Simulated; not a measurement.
# OsO6NiBa2, PBE +U: a self-consistent calculation at fixed positions

Program: an electronic-structure code (development build), plane waves with its own PAW datasets. The cell is a known structure type with other elements put in, then strained and with its atoms displaced. It was generated, and needn't be a real material.

## Input

Lengths are in Å, energies in eV and positions fractional. Keys for the starting density, mixing and convergence are left out.

```yaml
crystal:
  lattice:
    - [-0.16846, 4.088683, 3.979842]
    - [3.855141, 0.004521, 3.806861]
    - [3.989666, 4.050228, -0.130005]
  atoms:
    - { symbol: Os, position: [0.990987, 0.012878, 0.012837] }
    - { symbol: O, position: [0.718834, 0.246287, 0.301278] }
    - { symbol: O, position: [0.269421, 0.760608, 0.259053] }
    - { symbol: O, position: [0.267308, 0.70905, 0.733431] }
    - { symbol: O, position: [0.728519, 0.242446, 0.751216] }
    - { symbol: O, position: [0.243803, 0.275196, 0.716872] }
    - { symbol: O, position: [0.739417, 0.741379, 0.258298] }
    - { symbol: Ni, position: [0.501716, 0.489789, 0.500515] }
    - { symbol: Ba, position: [0.259912, 0.265113, 0.253876] }
    - { symbol: Ba, position: [0.738446, 0.749922, 0.740924] }
kpoints:
  mp_grid: { grid: [4, 4, 4], shift: [0.0, 0.0, 0.0] }
magnetization:
  spin_polarized: true
scf:
  occupations: { method: fermi_dirac }
hamiltonian:
  pseudopotentials: { kind: paw }
  xc: pbe
  hubbard:
    projectors: all-electron-ortho-atomic
    sites: [{ species: Ni, l: d, u: 6.08, j: 0.85 }]
basis:
  ecutwfc: 420
```

## Result

- Free energy: -32525.8750 eV per cell, -3252.5875 eV per atom (its zero depends on the PAW datasets)
- Energy extrapolated to zero smearing: -32525.8085 eV per cell
- Valence electrons: 90
- k-points at the start of the run: 36
- Spin: collinear
- Total spin moment of the cell: about 4.0 μB

Electrons near each atom are the smooth valence density's integral over a sphere (radii in Å: Os 1.40, O 0.95, Ni 1.38, Ba 1.40). The spheres may overlap, only waves up to 11 Å⁻¹ are summed, and the values aren't ionic charges. The spin moments are the program's own, from other spheres that don't overlap.

| Atom | Electrons | Spin moment, μB |
|---|---|---|
| Os 1 | 14.60 | 1.11 |
| O 2 | 5.70 | 0.10 |
| O 3 | 5.62 | 0.12 |
| O 4 | 5.62 | 0.01 |
| O 5 | 5.63 | 0.12 |
| O 6 | 5.66 | 0.13 |
| O 7 | 5.64 | 0.14 |
| Ni 8 | 19.01 | 1.47 |
| Ba 9 | 7.46 | 0.01 |
| Ba 10 | 7.45 | 0.01 |

Eigenvalues of the Hubbard occupation matrices (spin up; spin down):

- Ni 8 3d: 0.90 0.97 0.99 0.99 0.99; 0.17 0.23 0.97 0.98 0.98

Long-wave Fourier components of the smooth valence density, as its integral over the cell times exp(-iG·r), in electrons:

| h k l | d, Å | Re | Im |
|---|---|---|---|
| 1 0 0 | 4.777 | -7.47 | 0.75 |
| 0 0 1 | 4.717 | -7.92 | -0.76 |
| 1 1 1 | 4.513 | -5.75 | -2.06 |
| 0 1 0 | 4.505 | -5.88 | -2.00 |
| 1 0 1 | 4.067 | 25.8 | 0.21 |
| 0 1 1 | 3.998 | 26.1 | -1.03 |
| 1 1 0 | 3.950 | 25.6 | 2.80 |
| 1 0 -1 | 2.923 | 20.2 | 0.31 |
| 1 -1 0 | 2.862 | 19.2 | 2.08 |
| 2 1 1 | 2.848 | 19.4 | 0.10 |
| 1 1 2 | 2.840 | 19.3 | 1.18 |
| 0 1 -1 | 2.819 | 18.8 | 3.49 |
| 1 2 1 | 2.709 | 17.8 | -2.72 |
| 2 0 1 | 2.472 | -2.05 | 0.69 |

This state isn't known to be the ground state.
